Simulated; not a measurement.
# Pb2O6Rb4, a composed functional: a self-consistent calculation at fixed positions

Program: an electronic-structure code (development build), plane waves with its own PAW datasets. The cell is strained, with displaced atoms. It was generated, and needn't be a real material.

## Input

Lengths are in Å, energies in eV and positions fractional. Keys for the starting density, mixing and convergence are left out.

```yaml
crystal:
  lattice:
    - [5.324117, 3.87969, 0.042521]
    - [5.241456, -3.760143, -0.107234]
    - [0.035891, -0.12012, -5.97497]
  atoms:
    - { symbol: Pb, position: [0.096875, 0.90906, 0.748709] }
    - { symbol: Pb, position: [0.904491, 0.093414, 0.252528] }
    - { symbol: O, position: [0.130795, 0.125589, 0.000369] }
    - { symbol: O, position: [0.877685, 0.873361, 0.498174] }
    - { symbol: O, position: [0.883332, 0.874135, 0.994295] }
    - { symbol: O, position: [0.125304, 0.130923, 0.497691] }
    - { symbol: O, position: [0.38587, 0.607388, 0.812806] }
    - { symbol: O, position: [0.601003, 0.393626, 0.309195] }
    - { symbol: Rb, position: [0.472735, 0.196206, 0.751689] }
    - { symbol: Rb, position: [0.517413, 0.807759, 0.242397] }
    - { symbol: Rb, position: [0.805762, 0.516179, 0.754335] }
    - { symbol: Rb, position: [0.191411, 0.482832, 0.251101] }
kpoints:
  mp_grid: { grid: [3, 3, 3], shift: [0.5, 0.5, 0.0] }
magnetization:
  spin_polarized: false
scf:
  occupations: { method: methfessel_paxton, width: 0.1408 }
  lower_state_search: "off"
hamiltonian:
  pseudopotentials: { kind: paw }
  xc: { exchange: slater, correlation: pbe }
basis:
  ecutwfc: 420
```

## Result

- Free energy: -38808.0211 eV per cell, -3234.0018 eV per atom (its zero depends on the PAW datasets)
- Energy extrapolated to zero smearing: -38808.0211 eV per cell
- Valence electrons: 100
- k-points at the start of the run: 14
- Spin: not polarised

Electrons near each atom are the smooth valence density's integral over a sphere (radii in Å: Pb 1.40, O 0.95, Rb 1.40). The spheres may overlap, only waves up to 11 Å⁻¹ are summed, and the values aren't ionic charges.

| Atom | Electrons |
|---|---|
| Pb 1 | 12.31 |
| Pb 2 | 12.26 |
| O 3 | 5.54 |
| O 4 | 5.59 |
| O 5 | 5.56 |
| O 6 | 5.58 |
| O 7 | 5.41 |
| O 8 | 5.39 |
| Rb 9 | 7.47 |
| Rb 10 | 7.47 |
| Rb 11 | 7.46 |
| Rb 12 | 7.47 |

Long-wave Fourier components of the smooth valence density, as its integral over the cell times exp(-iG·r), in electrons:

| h k l | d, Å | Re | Im |
|---|---|---|---|
| 1 0 0 | 6.254 | 17.2 | -1.31 |
| 0 1 0 | 6.122 | 16.9 | -0.34 |
| 0 0 1 | 5.971 | 0.43 | -0.01 |
| 1 1 0 | 5.282 | 20.7 | -0.01 |
| 1 0 -1 | 4.374 | -8.36 | -2.91 |
| 0 1 1 | 4.361 | -7.42 | 2.98 |
| 1 0 1 | 4.266 | 7.37 | -2.45 |
| 0 1 -1 | 4.193 | 7.13 | 2.86 |
| 1 1 1 | 3.981 | 0.26 | -0.44 |
| 1 1 -1 | 3.931 | -0.46 | -0.25 |
| 1 -1 0 | 3.817 | 24.6 | -0.40 |
| 1 -1 -1 | 3.276 | -24.4 | 2.87 |
| 2 1 0 | 3.225 | 3.74 | 0.40 |
| 1 2 0 | 3.170 | 3.22 | 0.12 |

This state isn't known to be the ground state.
